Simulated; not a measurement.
# Si2SrCo2, a composed functional: a self-consistent calculation at fixed positions

Program: an electronic-structure code (development build), plane waves with its own PAW datasets. The cell is a known structure type with other elements put in, then strained and with its atoms displaced. It was generated, and needn't be a real material.

## Input

Lengths are in Å, energies in eV and positions fractional. Keys for the starting density, mixing and convergence are left out.

```yaml
crystal:
  lattice:
    - [-0.160557, 3.770911, 0.05792]
    - [3.700064, -0.160557, -0.032513]
    - [1.8195, 1.716556, -5.748111]
  atoms:
    - { symbol: Si, position: [0.365286, 0.31705, 0.288864] }
    - { symbol: Si, position: [0.630581, 0.567375, 0.769499] }
    - { symbol: Sr, position: [0.974936, 0.054705, 0.012625] }
    - { symbol: Co, position: [0.673518, 0.241963, 0.496734] }
    - { symbol: Co, position: [0.261184, 0.757049, 0.45076] }
kpoints:
  mp_grid: { grid: [5, 5, 3], shift: [0.5, 0.5, 0.0] }
magnetization:
  spin_polarized: false
scf:
  occupations: { method: gaussian, width: 0.1966 }
  lower_state_search: "off"
hamiltonian:
  pseudopotentials: { kind: paw }
  xc: { exchange: { slater: 0.39, b88: 0.61 }, correlation: lyp }
basis:
  ecutwfc: 420
```

## Result

- Free energy: -14930.0685 eV per cell, -2986.0137 eV per atom (its zero depends on the PAW datasets)
- Energy extrapolated to zero smearing: -14930.0362 eV per cell
- Valence electrons: 52
- k-points at the start of the run: 38
- Spin: not polarised

Electrons near each atom are the smooth valence density's integral over a sphere (radii in Å: Si 1.40, Sr 1.40, Co 1.39). The spheres may overlap, only waves up to 11 Å⁻¹ are summed, and the values aren't ionic charges.

| Atom | Electrons |
|---|---|
| Si 1 | 4.70 |
| Si 2 | 3.42 |
| Sr 3 | 8.29 |
| Co 4 | 17.17 |
| Co 5 | 17.20 |

Long-wave Fourier components of the smooth valence density, as its integral over the cell times exp(-iG·r), in electrons:

| h k l | d, Å | Re | Im |
|---|---|---|---|
| 0 0 1 | 5.758 | -23.0 | -5.65 |
| 1 0 0 | 3.605 | -4.05 | -0.68 |
| 1 0 1 | 3.543 | 6.66 | 2.18 |
| 0 1 1 | 3.530 | 5.61 | -2.24 |
| 0 1 0 | 3.498 | 4.45 | -2.71 |
| 0 0 2 | 2.879 | 24.8 | 7.83 |
| 1 -1 0 | 2.753 | -17.8 | -3.45 |
| 1 0 -1 | 2.727 | 15.0 | 1.60 |
| 0 1 2 | 2.681 | -0.66 | -3.83 |
| 1 0 2 | 2.647 | 5.16 | -0.27 |
| 0 1 -1 | 2.640 | 0.23 | 0.32 |
| 1 1 1 | 2.527 | -16.2 | -8.94 |
| 1 -1 -1 | 2.517 | 24.2 | 2.83 |
| 1 -1 1 | 2.453 | 23.9 | 9.51 |

This state isn't known to be the ground state.
